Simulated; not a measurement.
# TiF2Sn3As3, r2SCAN: a self-consistent calculation at fixed positions

Program: an electronic-structure code (development build), plane waves with its own PAW datasets. The cell is a stack of two films. It was generated, and needn't be a real material.

## Input

Lengths are in Å, energies in eV and positions fractional. Keys for the starting density, mixing and convergence are left out.

```yaml
crystal:
  lattice:
    - [3.859881, -0.055109, 0.041898]
    - [-0.055109, 3.925583, -0.074788]
    - [0.138863, -0.247874, 12.55068]
  atoms:
    - { symbol: Ti, position: [0.900505, 0.767879, 0.137485] }
    - { symbol: F, position: [0.89732, 0.290435, 0.036309] }
    - { symbol: F, position: [0.429148, 0.817141, 0.038187] }
    - { symbol: Sn, position: [0.155378, 0.484987, 0.343057] }
    - { symbol: Sn, position: [0.710353, 0.967741, 0.589029] }
    - { symbol: Sn, position: [0.185493, 0.497609, 0.84501] }
    - { symbol: As, position: [0.683048, 0.033498, 0.348274] }
    - { symbol: As, position: [0.202895, 0.537997, 0.60564] }
    - { symbol: As, position: [0.699894, 0.012136, 0.836941] }
kpoints:
  mp_grid: { grid: [5, 5, 2], shift: [0.0, 0.5, 0.0] }
magnetization:
  spin_polarized: true
scf:
  occupations: { method: fermi_dirac, width: 0.0752 }
hamiltonian:
  pseudopotentials: { kind: paw }
  xc: r2scan
basis:
  ecutwfc: 500
```

## Result

- Free energy: -36833.7545 eV per cell, -4092.6394 eV per atom (its zero depends on the PAW datasets)
- Energy extrapolated to zero smearing: -36833.7182 eV per cell
- Valence electrons: 113
- k-points at the start of the run: 26
- Spin: collinear
- Total spin moment of the cell: about 1.4 μB

Electrons near each atom are the smooth valence density's integral over a sphere (radii in Å: Ti 1.40, F 0.96, Sn 1.40, As 1.40). The spheres may overlap, only waves up to 11 Å⁻¹ are summed, and the values aren't ionic charges. The spin moments are the program's own, from other spheres that don't overlap.

| Atom | Electrons | Spin moment, μB |
|---|---|---|
| Ti 1 | 10.36 | 1.09 |
| F 2 | 6.68 | 0.00 |
| F 3 | 6.68 | -0.01 |
| Sn 4 | 12.27 | 0.00 |
| Sn 5 | 12.23 | -0.01 |
| Sn 6 | 12.11 | 0.01 |
| As 7 | 14.17 | -0.03 |
| As 8 | 14.14 | 0.02 |
| As 9 | 14.04 | -0.01 |

Long-wave Fourier components of the smooth valence density, as its integral over the cell times exp(-iG·r), in electrons:

| h k l | d, Å | Re | Im |
|---|---|---|---|
| 0 0 1 | 12.542 | -2.68 | 4.64 |
| 0 0 2 | 6.271 | -0.96 | 6.83 |
| 0 0 3 | 4.181 | 7.73 | 6.24 |
| 0 1 0 | 3.922 | 3.66 | 8.40 |
| 1 0 0 | 3.858 | 8.13 | 8.91 |
| 0 1 -1 | 3.785 | -0.09 | 4.66 |
| 1 0 1 | 3.710 | 8.60 | -0.72 |
| 0 1 1 | 3.703 | 3.44 | 0.43 |
| 1 0 -1 | 3.666 | -2.46 | 8.63 |
| 0 1 -2 | 3.384 | -15.3 | -2.98 |
| 1 0 2 | 3.317 | -3.57 | -6.89 |
| 0 1 2 | 3.269 | 15.3 | 5.44 |
| 1 0 -2 | 3.255 | -0.36 | 5.45 |
| 0 0 4 | 3.135 | -40.6 | -45.1 |

This state isn't known to be the ground state.
